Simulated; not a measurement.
# Sb2Cr2Nd, PBE +U: a self-consistent calculation at fixed positions

Program: an electronic-structure code (development build), plane waves with its own PAW datasets. The cell is a known structure type with other elements put in, at an estimated volume. It was generated, and needn't be a real material.

## Input

Lengths are in Å, energies in eV and positions fractional. Keys for the starting density, mixing and convergence are left out.

```yaml
crystal:
  lattice:
    - [2.25507752, 3.90590709, 0.0]
    - [-2.25507752, 3.90590709, 0.0]
    - [0.0, 0.0, 7.21793877]
  atoms:
    - { symbol: Sb, position: [0.3333, 0.3334, 0.26545] }
    - { symbol: Sb, position: [0.6667, 0.6666, 0.73455] }
    - { symbol: Cr, position: [0.3333, 0.3334, 0.6423], spin: 3.0 }
    - { symbol: Cr, position: [0.6667, 0.6666, 0.3577], spin: 3.0 }
    - { symbol: Nd, position: [0.0, 0.0, 0.0], spin: 3.0 }
kpoints:
  mp_grid: { grid: [5, 5, 3], shift: [0.0, 0.0, 0.5] }
magnetization:
  spin_polarized: true
scf:
  occupations: { method: fermi_dirac }
hamiltonian:
  pseudopotentials: { kind: paw }
  xc: pbe
  hubbard:
    projectors: all-electron-ortho-atomic
    sites:
      - { species: Cr, l: d, u_eff: 2.84 }
      - { species: Nd, l: f, u_eff: 2.88 }
basis:
  ecutwfc: 420
```

## Result

- Free energy: -27053.5307 eV per cell, -5410.7061 eV per atom (its zero depends on the PAW datasets)
- Energy extrapolated to zero smearing: -27053.4778 eV per cell
- Valence electrons: 72
- k-points at the start of the run: 38 (the crystal's symmetry wasn't imposed)
- Spin: collinear
- Total spin moment of the cell: about 12.0 μB

Electrons near each atom are the smooth valence density's integral over a sphere (radii in Å: Sb 1.40, Cr 1.40, Nd 1.40). The spheres may overlap, only waves up to 11 Å⁻¹ are summed, and the values aren't ionic charges. The spin moments are the program's own, from other spheres that don't overlap.

| Atom | Electrons | Spin moment, μB |
|---|---|---|
| Sb 1 | 13.38 | -0.16 |
| Sb 2 | 13.38 | -0.16 |
| Cr 3 | 13.14 | 3.84 |
| Cr 4 | 13.14 | 3.84 |
| Nd 5 | 11.50 | 3.37 |

Long-wave Fourier components of the smooth valence density, as its integral over the cell times exp(-iG·r), in electrons:

| h k l | d, Å | Re | Im |
|---|---|---|---|
| 0 0 1 | 7.218 | -6.83 | 0.00 |
| 0 1 0 | 3.906 | -13.0 | 0.00 |
| 1 0 0 | 3.906 | -13.0 | 0.00 |
| 1 1 0 | 3.906 | -13.0 | 0.00 |
| 0 0 2 | 3.609 | -16.6 | 0.00 |
| 0 1 1 | 3.435 | 11.6 | 0.00 |
| 0 1 -1 | 3.435 | 18.2 | 0.00 |
| 1 0 1 | 3.435 | 11.6 | 0.00 |
| 1 0 -1 | 3.435 | 18.2 | 0.00 |
| 1 1 1 | 3.435 | 18.2 | 0.00 |
| 1 1 -1 | 3.435 | 11.6 | 0.00 |
| 0 1 2 | 2.651 | 3.29 | 0.00 |
| 0 1 -2 | 2.651 | 27.2 | 0.00 |
| 1 0 2 | 2.651 | 3.28 | 0.00 |

This state isn't known to be the ground state. An open f shell has many self-consistent states, and a run often ends in a higher one.
